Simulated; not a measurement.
# GaHInBa, PBE: a self-consistent calculation at fixed positions

Program: an electronic-structure code (development build), plane waves with its own PAW datasets. The cell is a known structure type with other elements put in, then strained and with its atoms displaced. It was generated, and needn't be a real material.

## Input

Lengths are in Å, energies in eV and positions fractional. Keys for the starting density, mixing and convergence are left out.

```yaml
crystal:
  lattice:
    - [4.568107, 0.028989, -0.054098]
    - [-2.258948, 3.823185, 0.031952]
    - [-0.063928, 0.006691, 5.444408]
  atoms:
    - { symbol: Ga, position: [0.644182, 0.30832, 0.54546] }
    - { symbol: H, position: [0.698972, 0.393712, 0.932355] }
    - { symbol: In, position: [0.28255, 0.678192, 0.461551] }
    - { symbol: Ba, position: [0.02724, 0.021486, 0.998965] }
kpoints:
  mp_grid: { grid: [5, 5, 4], shift: [0.0, 0.5, 0.5] }
magnetization:
  spin_polarized: false
scf:
  occupations: { method: fermi_dirac }
  lower_state_search: "off"
hamiltonian:
  pseudopotentials: { kind: paw }
  xc: pbe
basis:
  ecutwfc: 420
```

## Result

- Free energy: -15347.1222 eV per cell, -3836.7805 eV per atom (its zero depends on the PAW datasets)
- Energy extrapolated to zero smearing: -15347.0671 eV per cell
- Valence electrons: 37
- k-points at the start of the run: 50
- Spin: not polarised

Electrons near each atom are the smooth valence density's integral over a sphere (radii in Å: Ga 1.40, H 0.66, In 1.40, Ba 1.40). The spheres may overlap, only waves up to 11 Å⁻¹ are summed, and the values aren't ionic charges.

| Atom | Electrons |
|---|---|
| Ga 1 | 12.05 |
| H 2 | 0.62 |
| In 3 | 11.63 |
| Ba 4 | 7.38 |

Long-wave Fourier components of the smooth valence density, as its integral over the cell times exp(-iG·r), in electrons:

| h k l | d, Å | Re | Im |
|---|---|---|---|
| 0 0 1 | 5.443 | -13.7 | 1.05 |
| 1 0 0 | 3.947 | -3.49 | -0.99 |
| 1 -1 0 | 3.902 | -7.85 | -4.22 |
| 0 1 0 | 3.837 | -3.41 | -2.55 |
| 1 0 -1 | 3.225 | 15.0 | 1.86 |
| 1 -1 -1 | 3.204 | 10.6 | 2.09 |
| 1 0 1 | 3.167 | 6.34 | -0.79 |
| 0 1 1 | 3.140 | 13.9 | 0.21 |
| 1 -1 1 | 3.140 | 17.8 | 2.28 |
| 0 1 -1 | 3.132 | 5.25 | 0.82 |
| 0 0 2 | 2.722 | 16.6 | -0.89 |
| 2 -1 0 | 2.283 | 14.0 | 4.25 |
| 1 0 -2 | 2.261 | -8.73 | -1.61 |
| 1 -1 -2 | 2.255 | -0.94 | -2.85 |

This state isn't known to be the ground state.
